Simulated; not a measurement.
# Si4Er2Pd4, PBE: a self-consistent calculation at fixed positions

Program: an electronic-structure code (development build), plane waves with its own PAW datasets. The cell is a slab in vacuum. It was generated, and needn't be a real material.

## Input

Lengths are in Å, energies in eV and positions fractional. Keys for the starting density, mixing and convergence are left out.

```yaml
crystal:
  lattice:
    - [5.567236, 0.0, 0.0]
    - [1.408668, 3.693653, 0.0]
    - [0.0, 0.0, 23.37193361]
  atoms:
    - { symbol: Si, position: [0.299958, 0.379235, 0.38167276], spin: 0.0 }
    - { symbol: Si, position: [0.615232, 0.174679, 0.54293165], spin: 0.0 }
    - { symbol: Si, position: [0.895911, 0.567647, 0.41240707], spin: 0.0 }
    - { symbol: Si, position: [0.201518, 0.40475, 0.57360421], spin: 0.0 }
    - { symbol: Er, position: [0.279878, 0.901981, 0.48249587], spin: 3.0 }
    - { symbol: Er, position: [0.495856, 0.758165, 0.63631593], spin: 3.0 }
    - { symbol: Pd, position: [0.540115, 0.698373, 0.36368407], spin: 1.0 }
    - { symbol: Pd, position: [0.817558, 0.576557, 0.51595421], spin: 1.0 }
    - { symbol: Pd, position: [0.630544, 0.15067, 0.44284244], spin: 1.0 }
    - { symbol: Pd, position: [0.9728, 0.004019, 0.59703569], spin: 1.0 }
kpoints:
  mp_grid: { grid: [4, 5, 1], shift: [0.0, 0.0, 0.0] }
magnetization:
  spin_polarized: true
scf:
  occupations: { method: fermi_dirac }
hamiltonian:
  pseudopotentials: { kind: paw }
  xc: pbe
efield:
  axis: 3
  dipole_correction: true
  amplitude: -0.179
basis:
  ecutwfc: 420
```

## Result

- Free energy: -54611.8749 eV per cell, -5461.1875 eV per atom (its zero depends on the PAW datasets)
- Energy extrapolated to zero smearing: -54611.6735 eV per cell
- Valence electrons: 132
- k-points at the start of the run: 11
- Spin: collinear
- Total spin moment of the cell: about 5.1 μB

Electrons near each atom are the smooth valence density's integral over a sphere (radii in Å: Si 1.40, Er 1.40, Pd 1.40). The spheres may overlap, only waves up to 11 Å⁻¹ are summed, and the values aren't ionic charges. The spin moments are the program's own, from other spheres that don't overlap.

| Atom | Electrons | Spin moment, μB |
|---|---|---|
| Si 1 | 3.94 | 0.00 |
| Si 2 | 4.29 | 0.00 |
| Si 3 | 3.93 | 0.00 |
| Si 4 | 3.91 | 0.00 |
| Er 5 | 20.09 | 2.60 |
| Er 6 | 19.95 | 2.45 |
| Pd 7 | 17.61 | 0.00 |
| Pd 8 | 17.79 | 0.00 |
| Pd 9 | 17.84 | 0.00 |
| Pd 10 | 17.65 | 0.01 |

Long-wave Fourier components of the smooth valence density, as the integral over the cell of the density times exp(-iG·r), in electrons:

| h k l | d, Å | Re | Im |
|---|---|---|---|
| 0 0 1 | 23.372 | -110 | 4.42 |
| 0 0 2 | 11.686 | 58.9 | -5.44 |
| 0 0 3 | 7.791 | -8.37 | 1.67 |
| 0 0 4 | 5.843 | -15.8 | 5.74 |
| 1 0 0 | 5.202 | -25.7 | 11.2 |
| 1 0 1 | 5.077 | 18.4 | 0.51 |
| 1 0 -1 | 5.077 | 14.3 | -19.4 |
| 1 0 2 | 4.752 | 1.71 | -12.6 |
| 1 0 -2 | 4.752 | 6.55 | 22.7 |
| 0 0 5 | 4.674 | 8.99 | -13.8 |
| 1 0 3 | 4.326 | -19.3 | 21.7 |
| 1 0 -3 | 4.326 | -20.1 | -21.3 |
| 0 0 6 | 3.895 | 13.3 | 18.9 |
| 1 0 4 | 3.885 | 21.7 | -25.0 |

This state isn't known to be the ground state. An open f shell has many self-consistent states, and a run often ends in a higher one.
